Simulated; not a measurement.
# Ge2Fe2Se6, PBE: a self-consistent calculation at fixed positions

Program: an electronic-structure code (development build), plane waves with its own PAW datasets. The cell is a known structure type with other elements put in, then strained and with its atoms displaced. It was generated, and needn't be a real material.

## Input

Lengths are in Å, energies in eV and positions fractional. Keys for the starting density, mixing and convergence are left out.

```yaml
crystal:
  lattice:
    - [6.107084, -0.011486, 0.078164]
    - [-3.063489, 5.357078, -0.126697]
    - [-2.974514, 1.682943, 6.528123]
  atoms:
    - { symbol: Ge, position: [0.551766, 0.442186, 0.670387] }
    - { symbol: Fe, position: [0.83043, 0.171508, 0.489166] }
    - { symbol: Fe, position: [0.154763, 0.831575, 0.487377] }
    - { symbol: Se, position: [0.558312, 0.063402, 0.737293] }
    - { symbol: Se, position: [0.945313, 0.771821, 0.738877] }
    - { symbol: Se, position: [0.220426, 0.431435, 0.741354] }
    - { symbol: Ge, position: [0.449919, 0.565374, 0.334243] }
    - { symbol: Se, position: [0.406719, 0.912428, 0.240432] }
    - { symbol: Se, position: [0.073233, 0.246586, 0.23759] }
    - { symbol: Se, position: [0.749581, 0.588277, 0.240355] }
kpoints:
  mp_grid: { grid: [4, 4, 3], shift: [0.5, 0.0, 0.5] }
magnetization:
  spin_polarized: false
scf:
  occupations: { method: fermi_dirac }
  lower_state_search: "off"
hamiltonian:
  pseudopotentials: { kind: paw }
  xc: pbe
basis:
  ecutwfc: 420
```

## Result

- Free energy: -50364.1275 eV per cell, -5036.4128 eV per atom (its zero depends on the PAW datasets)
- Energy extrapolated to zero smearing: -50363.9431 eV per cell
- Valence electrons: 156
- k-points at the start of the run: 24
- Spin: not polarised

Electrons near each atom are the smooth valence density's integral over a sphere (radii in Å: Ge 1.40, Fe 1.40, Se 1.40). The spheres may overlap, only waves up to 11 Å⁻¹ are summed, and the values aren't ionic charges.

| Atom | Electrons |
|---|---|
| Ge 1 | 13.68 |
| Fe 2 | 15.37 |
| Fe 3 | 15.53 |
| Se 4 | 15.08 |
| Se 5 | 15.05 |
| Se 6 | 15.06 |
| Ge 7 | 14.05 |
| Se 8 | 15.22 |
| Se 9 | 15.07 |
| Se 10 | 15.19 |

Long-wave Fourier components of the smooth valence density, as its integral over the cell times exp(-iG·r), in electrons:

| h k l | d, Å | Re | Im |
|---|---|---|---|
| 0 0 1 | 6.592 | -42.0 | -2.04 |
| 0 1 0 | 5.206 | -6.28 | 3.65 |
| 1 0 0 | 5.123 | -4.55 | -3.12 |
| 1 -1 -1 | 5.080 | -7.19 | 3.31 |
| 1 -1 0 | 4.754 | 0.24 | 0.30 |
| 1 0 -1 | 4.657 | -0.55 | -1.33 |
| 0 1 1 | 4.642 | 3.07 | -0.26 |
| 0 1 -1 | 3.691 | -8.14 | -0.92 |
| 1 0 1 | 3.624 | -5.17 | -0.08 |
| 1 -1 -2 | 3.552 | -5.36 | 0.02 |
| 0 0 2 | 3.296 | -54.7 | -5.39 |
| 1 -1 1 | 3.231 | 15.1 | -1.39 |
| 1 0 -2 | 3.160 | 13.7 | 2.53 |
| 0 1 2 | 3.132 | 12.0 | -2.05 |

This state isn't known to be the ground state.
